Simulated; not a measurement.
# Mn4Ge4, r2SCAN: a self-consistent calculation at fixed positions

Program: an electronic-structure code (development build), plane waves with its own PAW datasets. The cell is a known structure type with other elements put in, at an estimated volume. It was generated, and needn't be a real material.

## Input

Lengths are in Å, energies in eV and positions fractional. Keys for the starting density, mixing and convergence are left out.

```yaml
crystal:
  lattice:
    - [6.4268946, 0.0, 0.0]
    - [0.0, 3.43902208, 0.0]
    - [0.0, 0.0, 4.79112182]
  atoms:
    - { symbol: Mn, position: [0.17588, 0.25, 0.12083] }
    - { symbol: Mn, position: [0.32412, 0.75, 0.62083] }
    - { symbol: Mn, position: [0.67588, 0.25, 0.37917] }
    - { symbol: Mn, position: [0.82412, 0.75, 0.87917] }
    - { symbol: Ge, position: [0.0341, 0.25, 0.6128] }
    - { symbol: Ge, position: [0.4659, 0.75, 0.1128] }
    - { symbol: Ge, position: [0.5341, 0.25, 0.8872] }
    - { symbol: Ge, position: [0.9659, 0.75, 0.3872] }
kpoints:
  mp_grid: { grid: [3, 5, 4], shift: [0.5, 0.0, 0.5] }
magnetization:
  spin_polarized: false
scf:
  occupations: { method: fermi_dirac, width: 0.0491 }
  lower_state_search: "off"
hamiltonian:
  pseudopotentials: { kind: paw }
  xc: r2scan
basis:
  ecutwfc: 500
```

## Result

- Free energy: -32817.5503 eV per cell, -4102.1938 eV per atom (its zero depends on the PAW datasets)
- Energy extrapolated to zero smearing: -32817.4715 eV per cell
- Valence electrons: 116
- k-points at the start of the run: 12
- Spin: not polarised

Electrons near each atom are the smooth valence density's integral over a sphere (radii in Å: Mn 1.40, Ge 1.40). The spheres may overlap, only waves up to 11 Å⁻¹ are summed, and the values aren't ionic charges.

| Atom | Electrons |
|---|---|
| Mn 1 | 14.73 |
| Mn 2 | 14.73 |
| Mn 3 | 14.73 |
| Mn 4 | 14.73 |
| Ge 5 | 14.06 |
| Ge 6 | 14.06 |
| Ge 7 | 14.06 |
| Ge 8 | 14.06 |

Long-wave Fourier components of the smooth valence density, as the integral over the cell of the density times exp(-iG·r), in electrons:

| h k l | d, Å | Re | Im |
|---|---|---|---|
| 1 0 1 | 3.841 | -17.0 | 0.00 |
| 1 0 -1 | 3.841 | -17.0 | 0.00 |
| 2 0 0 | 3.213 | 10.6 | 0.00 |
| 0 1 1 | 2.794 | -3.26 | 0.00 |
| 0 1 -1 | 2.794 | 3.26 | 0.00 |
| 2 0 1 | 2.669 | -11.6 | 0.00 |
| 2 0 -1 | 2.669 | 11.6 | 0.00 |
| 1 1 1 | 2.562 | -18.5 | 0.00 |
| 1 1 -1 | 2.562 | -18.5 | 0.00 |
| 1 -1 1 | 2.562 | 18.5 | 0.00 |
| 1 -1 -1 | 2.562 | 18.5 | 0.00 |
| 0 0 2 | 2.396 | 7.03 | 0.00 |
| 2 1 0 | 2.348 | -41.7 | 0.00 |
| 2 -1 0 | 2.348 | 41.7 | 0.00 |

This state isn't known to be the ground state. Spin polarisation was switched off, and a magnetic state may lie much lower.
